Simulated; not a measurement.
# TmH2, PBE: a self-consistent calculation at fixed positions

Program: an electronic-structure code (development build), plane waves with its own PAW datasets. The cell is a known structure type with other elements put in, then strained and with its atoms displaced. It was generated, and needn't be a real material.

## Input

Lengths are in Å, energies in eV and positions fractional. Keys for the starting density, mixing and convergence are left out.

```yaml
crystal:
  lattice:
    - [0.06129, 2.402239, 2.444299]
    - [2.481603, -0.008757, 2.514347]
    - [2.462852, 2.453536, 0.009993]
  atoms:
    - { symbol: Tm, position: [0.00631, 0.016599, 0.008217] }
    - { symbol: H, position: [0.259099, 0.25, 0.250774] }
    - { symbol: H, position: [0.755443, 0.730625, 0.765301] }
kpoints:
  mp_grid: { grid: [6, 6, 6], shift: [0.5, 0.5, 0.0] }
magnetization:
  spin_polarized: false
scf:
  occupations: { method: fermi_dirac }
  lower_state_search: "off"
hamiltonian:
  pseudopotentials: { kind: paw }
  xc: pbe
basis:
  ecutwfc: 420
```

## Result

- Free energy: -12944.5553 eV per cell, -4314.8518 eV per atom (its zero depends on the PAW datasets)
- Energy extrapolated to zero smearing: -12944.3832 eV per cell
- Valence electrons: 25
- k-points at the start of the run: 108
- Spin: not polarised

Electrons near each atom are the smooth valence density's integral over a sphere (radii in Å: Tm 1.40, H 0.66). The spheres may overlap, only waves up to 11 Å⁻¹ are summed, and the values aren't ionic charges.

| Atom | Electrons |
|---|---|
| Tm 1 | 21.08 |
| H 2 | 0.74 |
| H 3 | 0.74 |

Long-wave Fourier components of the smooth valence density, as its integral over the cell times exp(-iG·r), in electrons:

| h k l | d, Å | Re | Im |
|---|---|---|---|
| 0 1 0 | 2.864 | 15.2 | -1.59 |
| 1 1 1 | 2.852 | 15.1 | -2.97 |
| 0 0 1 | 2.837 | 15.3 | -0.79 |
| 1 0 0 | 2.758 | 15.0 | -0.59 |
| 1 1 0 | 2.473 | 12.4 | -2.02 |
| 0 1 1 | 2.440 | 12.3 | -2.16 |
| 1 0 1 | 2.431 | 12.4 | -1.13 |
| 1 2 1 | 1.766 | 10.5 | -2.98 |
| 0 1 -1 | 1.756 | 10.9 | -0.44 |
| 1 1 2 | 1.738 | 10.5 | -2.51 |
| 2 1 1 | 1.712 | 10.3 | -2.34 |
| 1 0 -1 | 1.709 | 10.5 | 0.12 |
| 1 -1 0 | 1.707 | 10.5 | 0.55 |
| 1 2 0 | 1.509 | 8.01 | -2.00 |

This state isn't known to be the ground state.
